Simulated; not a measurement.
# F7V4Te, r2SCAN: a self-consistent calculation at fixed positions

Program: an electronic-structure code (development build), plane waves with its own PAW datasets. The cell is a known structure type with other elements put in, then strained and with its atoms displaced. It was generated, and needn't be a real material.

## Input

Lengths are in Å, energies in eV and positions fractional. Keys for the starting density, mixing and convergence are left out.

```yaml
crystal:
  lattice:
    - [0.028582, 4.148454, 4.116018]
    - [4.175249, -0.05801, 4.202611]
    - [4.238285, 4.298082, -0.121046]
  atoms:
    - { symbol: F, position: [0.755359, 0.741798, 0.754612] }
    - { symbol: F, position: [0.744052, 0.250987, 0.251885] }
    - { symbol: F, position: [0.74341, 0.252278, 0.75138] }
    - { symbol: F, position: [0.248666, 0.753844, 0.737084] }
    - { symbol: F, position: [0.255644, 0.747563, 0.247956] }
    - { symbol: F, position: [0.753083, 0.739246, 0.249675] }
    - { symbol: F, position: [0.24438, 0.253317, 0.75203] }
    - { symbol: V, position: [0.626806, 0.620415, 0.63322] }
    - { symbol: V, position: [0.110636, 0.624654, 0.629987] }
    - { symbol: V, position: [0.627186, 0.622903, 0.119316] }
    - { symbol: V, position: [0.626713, 0.118905, 0.630278] }
    - { symbol: Te, position: [0.999401, 0.999529, 0.00119] }
kpoints:
  mp_grid: { grid: [4, 4, 4], shift: [0.5, 0.0, 0.5] }
magnetization:
  spin_polarized: false
scf:
  occupations: { method: fermi_dirac }
  lower_state_search: "off"
hamiltonian:
  pseudopotentials: { kind: paw }
  xc: r2scan
basis:
  ecutwfc: 500
```

## Result

- Free energy: -24313.5324 eV per cell, -2026.1277 eV per atom (its zero depends on the PAW datasets)
- Energy extrapolated to zero smearing: -24313.2947 eV per cell
- Valence electrons: 117
- k-points at the start of the run: 32
- Spin: not polarised

Electrons near each atom are the smooth valence density's integral over a sphere (radii in Å: F 0.96, V 1.40, Te 1.40). The spheres may overlap, only waves up to 11 Å⁻¹ are summed, and the values aren't ionic charges.

| Atom | Electrons |
|---|---|
| F 1 | 7.16 |
| F 2 | 6.89 |
| F 3 | 6.93 |
| F 4 | 6.92 |
| F 5 | 6.90 |
| F 6 | 6.89 |
| F 7 | 6.92 |
| V 8 | 13.71 |
| V 9 | 14.02 |
| V 10 | 13.88 |
| V 11 | 13.58 |
| Te 12 | 14.37 |

Long-wave Fourier components of the smooth valence density, as its integral over the cell times exp(-iG·r), in electrons:

| h k l | d, Å | Re | Im |
|---|---|---|---|
| 0 0 1 | 5.002 | -1.55 | 22.7 |
| 0 1 0 | 4.903 | -3.56 | 21.5 |
| 1 1 1 | 4.816 | -2.41 | -22.4 |
| 1 0 0 | 4.772 | -1.76 | 22.4 |
| 1 0 1 | 4.248 | 16.0 | 0.99 |
| 1 1 0 | 4.216 | 16.9 | -0.29 |
| 0 1 1 | 4.192 | 16.8 | -0.20 |
| 0 1 -1 | 3.068 | 4.25 | 0.26 |
| 1 1 2 | 3.016 | 4.26 | -0.92 |
| 1 0 -1 | 2.984 | 4.13 | 0.00 |
| 1 2 1 | 2.962 | 4.04 | 0.22 |
| 1 -1 0 | 2.952 | 3.99 | -1.96 |
| 2 1 1 | 2.922 | 3.99 | -0.79 |
| 1 0 2 | 2.609 | 18.4 | 4.73 |

This state isn't known to be the ground state.
